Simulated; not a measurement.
# NaMnRb2F6, PBE +U: a self-consistent calculation at fixed positions

Program: an electronic-structure code (development build), plane waves with its own PAW datasets. The cell is a known structure type with other elements put in, at an estimated volume. It was generated, and needn't be a real material.

## Input

Lengths are in Å, energies in eV and positions fractional. Keys for the starting density, mixing and convergence are left out.

```yaml
crystal:
  lattice:
    - [0.0, 4.255459, 4.255459]
    - [4.255459, 0.0, 4.255459]
    - [4.255459, 4.255459, 0.0]
  atoms:
    - { symbol: Na, position: [0.5, 0.5, 0.5] }
    - { symbol: Mn, position: [0.0, 0.0, 0.0], spin: 4.5 }
    - { symbol: Rb, position: [0.25, 0.25, 0.25] }
    - { symbol: Rb, position: [0.75, 0.75, 0.75] }
    - { symbol: F, position: [0.766, 0.234, 0.234] }
    - { symbol: F, position: [0.234, 0.766, 0.234] }
    - { symbol: F, position: [0.234, 0.766, 0.766] }
    - { symbol: F, position: [0.766, 0.234, 0.766] }
    - { symbol: F, position: [0.234, 0.234, 0.766] }
    - { symbol: F, position: [0.766, 0.766, 0.234] }
kpoints:
  mp_grid: { grid: [4, 4, 4], shift: [0.0, 0.0, 0.0] }
magnetization:
  spin_polarized: true
scf:
  occupations: { method: fermi_dirac }
hamiltonian:
  pseudopotentials: { kind: paw }
  xc: pbe
  hubbard:
    projectors: all-electron-ortho-atomic
    sites: [{ species: Mn, l: d, u_eff: 2.91 }]
    double_counting: amf
basis:
  ecutwfc: 420
```

## Result

- Free energy: -16781.6674 eV per cell, -1678.1667 eV per atom (its zero depends on the PAW datasets)
- Energy extrapolated to zero smearing: -16781.6674 eV per cell
- Valence electrons: 84
- k-points at the start of the run: 36 (the crystal's symmetry wasn't imposed)
- Spin: collinear, with every site's spin moment under 0.01 μB

Electrons near each atom are the smooth valence density's integral over a sphere (radii in Å: Na 1.40, Mn 1.40, Rb 1.40, F 0.96). The spheres may overlap, only waves up to 11 Å⁻¹ are summed, and the values aren't ionic charges.

| Atom | Electrons |
|---|---|
| Na 1 | 8.46 |
| Mn 2 | 14.68 |
| Rb 3 | 7.46 |
| Rb 4 | 7.46 |
| F 5 | 6.70 |
| F 6 | 6.70 |
| F 7 | 6.70 |
| F 8 | 6.70 |
| F 9 | 6.70 |
| F 10 | 6.70 |

Eigenvalues of the Hubbard occupation matrices (spin up; spin down):

- Mn 2 3d: 0.09 0.20 0.23 1.00 1.00; 0.09 0.20 0.23 1.00 1.00

Long-wave Fourier components of the smooth valence density, as the integral over the cell of the density times exp(-iG·r), in electrons:

| h k l | d, Å | Re | Im |
|---|---|---|---|
| 0 0 1 | 4.914 | 8.66 | 0.00 |
| 0 1 0 | 4.914 | 8.66 | 0.00 |
| 1 0 0 | 4.914 | 8.66 | 0.00 |
| 1 1 1 | 4.914 | 8.66 | 0.00 |
| 0 1 1 | 4.255 | 20.5 | 0.00 |
| 1 0 1 | 4.255 | 20.5 | 0.00 |
| 1 1 0 | 4.255 | 20.5 | 0.00 |
| 0 1 -1 | 3.009 | 14.6 | 0.00 |
| 1 0 -1 | 3.009 | 14.6 | 0.00 |
| 1 1 2 | 3.009 | 14.6 | 0.00 |
| 1 2 1 | 3.009 | 14.6 | 0.00 |
| 1 -1 0 | 3.009 | 14.6 | 0.00 |
| 2 1 1 | 3.009 | 14.6 | 0.00 |
| 0 1 2 | 2.566 | 1.99 | 0.00 |

This state isn't known to be the ground state.
